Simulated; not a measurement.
# SrRu, PBE0: a self-consistent calculation at fixed positions

Program: an electronic-structure code (development build), plane waves with its own PAW datasets. The cell is a known structure type with other elements put in, at an estimated volume. It was generated, and needn't be a real material.

## Input

Lengths are in Å, energies in eV and positions fractional. Keys for the starting density, mixing and convergence are left out.

```yaml
crystal:
  lattice:
    - [0.0, 2.89691156, 2.89691156]
    - [2.89691156, 0.0, 2.89691156]
    - [2.89691156, 2.89691156, 0.0]
  atoms:
    - { symbol: Sr, position: [0.0, 0.0, 0.0], spin: 0.0 }
    - { symbol: Ru, position: [0.5, 0.5, 0.5], spin: 2.0 }
kpoints:
  mp_grid: { grid: [5, 5, 5], shift: [0, 0, 0] }
magnetization:
  spin_polarized: true
scf:
  occupations: { method: fermi_dirac }
hamiltonian:
  pseudopotentials: { kind: paw }
  xc: pbe0
basis:
  ecutwfc: 420
```

## Result

- Free energy: -9423.6508 eV per cell, -4711.8254 eV per atom (its zero depends on the PAW datasets)
- Energy extrapolated to zero smearing: -9423.6429 eV per cell
- Valence electrons: 26
- k-points at the start of the run: 10
- Spin: collinear
- Total spin moment of the cell: about 1.6 μB

Electrons near each atom are the smooth valence density's integral over a sphere (radii in Å: Sr 1.40, Ru 1.40). The spheres may overlap, only waves up to 11 Å⁻¹ are summed, and the values aren't ionic charges. The spin moments are the program's own, from other spheres that don't overlap.

| Atom | Electrons | Spin moment, μB |
|---|---|---|
| Sr 1 | 8.29 | -0.05 |
| Ru 2 | 15.00 | 1.67 |

Long-wave Fourier components of the smooth valence density, as its integral over the cell times exp(-iG·r), in electrons:

| h k l | d, Å | Re | Im |
|---|---|---|---|
| 0 0 1 | 3.345 | -5.38 | 0.00 |
| 0 1 0 | 3.345 | -5.38 | 0.00 |
| 1 0 0 | 3.345 | -5.38 | 0.00 |
| 1 1 1 | 3.345 | -5.38 | 0.00 |
| 0 1 1 | 2.897 | 13.8 | 0.00 |
| 1 0 1 | 2.897 | 13.8 | 0.00 |
| 1 1 0 | 2.897 | 13.8 | 0.00 |
| 0 1 -1 | 2.048 | 8.55 | 0.00 |
| 1 0 -1 | 2.048 | 8.55 | 0.00 |
| 1 1 2 | 2.048 | 8.55 | 0.00 |
| 1 2 1 | 2.048 | 8.55 | 0.00 |
| 1 -1 0 | 2.048 | 8.55 | 0.00 |
| 2 1 1 | 2.048 | 8.55 | 0.00 |
| 0 1 2 | 1.747 | -3.03 | 0.00 |

This state isn't known to be the ground state.
